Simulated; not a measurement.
# V2O2, PBE +U: a self-consistent calculation at fixed positions

Program: an electronic-structure code (development build), plane waves with its own PAW datasets. The cell is a known structure type with other elements put in, at an estimated volume. It was generated, and needn't be a real material.

## Input

Lengths are in Å, energies in eV and positions fractional. Keys for the starting density, mixing and convergence are left out.

```yaml
crystal:
  lattice:
    - [2.32687041, 2.32687041, 0.0]
    - [-2.32687041, 2.32687041, 0.0]
    - [0.0, 0.0, 4.65374082]
  atoms:
    - { symbol: V, position: [0.0, 0.0, 0.0], spin: 3.0 }
    - { symbol: V, position: [0.5, 0.5, 0.5], spin: 3.0 }
    - { symbol: O, position: [0.5, 0.0, 0.25] }
    - { symbol: O, position: [0.0, 0.5, 0.75] }
kpoints:
  mp_grid: { grid: [6, 6, 4], shift: [0.5, 0.5, 0.0] }
magnetization:
  spin_polarized: true
scf:
  occupations: { method: fermi_dirac, width: 0.0204 }
hamiltonian:
  pseudopotentials: { kind: paw }
  xc: pbe
  hubbard:
    projectors: all-electron-ortho-atomic
    sites: [{ species: V, l: d, u_eff: 2.66 }]
basis:
  ecutwfc: 420
```

## Result

- Free energy: -6957.5175 eV per cell, -1739.3794 eV per atom (its zero depends on the PAW datasets)
- Energy extrapolated to zero smearing: -6957.5166 eV per cell
- Valence electrons: 38
- k-points at the start of the run: 18
- Spin: collinear
- Total spin moment of the cell: about 5.8 μB

Electrons near each atom are the smooth valence density's integral over a sphere (radii in Å: V 1.40, O 0.95). The spheres may overlap, only waves up to 11 Å⁻¹ are summed, and the values aren't ionic charges. The spin moments are the program's own, from other spheres that don't overlap.

| Atom | Electrons | Spin moment, μB |
|---|---|---|
| V 1 | 12.45 | 1.96 |
| V 2 | 12.45 | 1.96 |
| O 3 | 5.77 | 0.01 |
| O 4 | 5.77 | 0.01 |

Long-wave Fourier components of the smooth valence density, as its integral over the cell times exp(-iG·r), in electrons:

| h k l | d, Å | Re | Im |
|---|---|---|---|
| 0 1 1 | 2.687 | 15.3 | -8.33 |
| 0 1 -1 | 2.687 | 15.3 | 8.33 |
| 1 0 1 | 2.687 | 15.3 | 8.33 |
| 1 0 -1 | 2.687 | 15.3 | -8.33 |
| 0 0 2 | 2.327 | 6.32 | 0.00 |
| 1 1 0 | 2.327 | 6.32 | 0.00 |
| 1 -1 0 | 2.327 | 6.32 | 0.00 |
| 0 2 0 | 1.645 | 13.2 | 0.00 |
| 1 1 2 | 1.645 | 13.2 | 0.00 |
| 1 1 -2 | 1.645 | 13.2 | 0.00 |
| 1 -1 2 | 1.645 | 13.2 | 0.00 |
| 1 -1 -2 | 1.645 | 13.2 | 0.00 |
| 2 0 0 | 1.645 | 13.2 | 0.00 |
| 0 1 3 | 1.403 | 6.65 | 3.00 |

This state isn't known to be the ground state.
